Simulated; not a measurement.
# IrO4K2, PBEsol: a self-consistent calculation at fixed positions

Program: an electronic-structure code (development build), plane waves with its own PAW datasets. The cell is a known structure type with other elements put in, then strained and with its atoms displaced. It was generated, and needn't be a real material.

## Input

Lengths are in Å, energies in eV and positions fractional. Keys for the starting density, mixing and convergence are left out.

```yaml
crystal:
  lattice:
    - [5.836036, -0.139266, -0.134664]
    - [-0.139266, 5.680858, 0.148512]
    - [-0.078315, 0.086369, 3.500723]
  atoms:
    - { symbol: Ir, position: [0.984669, 0.974978, 0.964177] }
    - { symbol: O, position: [0.21528, 0.287394, 0.938134] }
    - { symbol: O, position: [0.766531, 0.237439, 0.05013] }
    - { symbol: O, position: [0.765389, 0.765803, 0.958714] }
    - { symbol: O, position: [0.184146, 0.768836, 0.991082] }
    - { symbol: K, position: [0.498652, 0.981293, 0.518139] }
    - { symbol: K, position: [0.997966, 0.458541, 0.515877] }
kpoints:
  mp_grid: { grid: [3, 3, 5], shift: [0.5, 0.5, 0.5] }
magnetization:
  spin_polarized: false
scf:
  occupations: { method: fermi_dirac }
  lower_state_search: "off"
hamiltonian:
  pseudopotentials: { kind: paw }
  xc: pbesol
basis:
  ecutwfc: 420
```

## Result

- Free energy: -17068.4965 eV per cell, -2438.3566 eV per atom (its zero depends on the PAW datasets)
- Energy extrapolated to zero smearing: -17068.3955 eV per cell
- Valence electrons: 59
- k-points at the start of the run: 23
- Spin: not polarised

Electrons near each atom are the smooth valence density's integral over a sphere (radii in Å: Ir 1.40, O 0.95, K 1.40). The spheres may overlap, only waves up to 11 Å⁻¹ are summed, and the values aren't ionic charges.

| Atom | Electrons |
|---|---|
| Ir 1 | 17.12 |
| O 2 | 5.45 |
| O 3 | 5.49 |
| O 4 | 5.74 |
| O 5 | 5.76 |
| K 6 | 7.91 |
| K 7 | 8.11 |

Long-wave Fourier components of the smooth valence density, as its integral over the cell times exp(-iG·r), in electrons:

| h k l | d, Å | Re | Im |
|---|---|---|---|
| 1 0 0 | 5.827 | 18.8 | 1.96 |
| 0 1 0 | 5.671 | 14.5 | 1.07 |
| 1 -1 0 | 4.162 | 0.09 | 2.14 |
| 1 1 0 | 3.972 | -0.69 | 2.98 |
| 0 0 1 | 3.495 | 17.8 | 5.48 |
| 1 0 -1 | 3.056 | 11.0 | -1.23 |
| 0 1 1 | 3.043 | 8.10 | 4.48 |
| 1 0 1 | 2.941 | 14.4 | 3.68 |
| 2 0 0 | 2.913 | 3.86 | -1.25 |
| 0 1 -1 | 2.912 | 10.4 | 0.69 |
| 0 2 0 | 2.835 | 1.40 | 9.48 |
| 1 -1 -1 | 2.770 | 18.2 | -6.43 |
| 2 -1 0 | 2.642 | 7.12 | 0.20 |
| 1 1 1 | 2.630 | 16.0 | 2.98 |

This state isn't known to be the ground state.
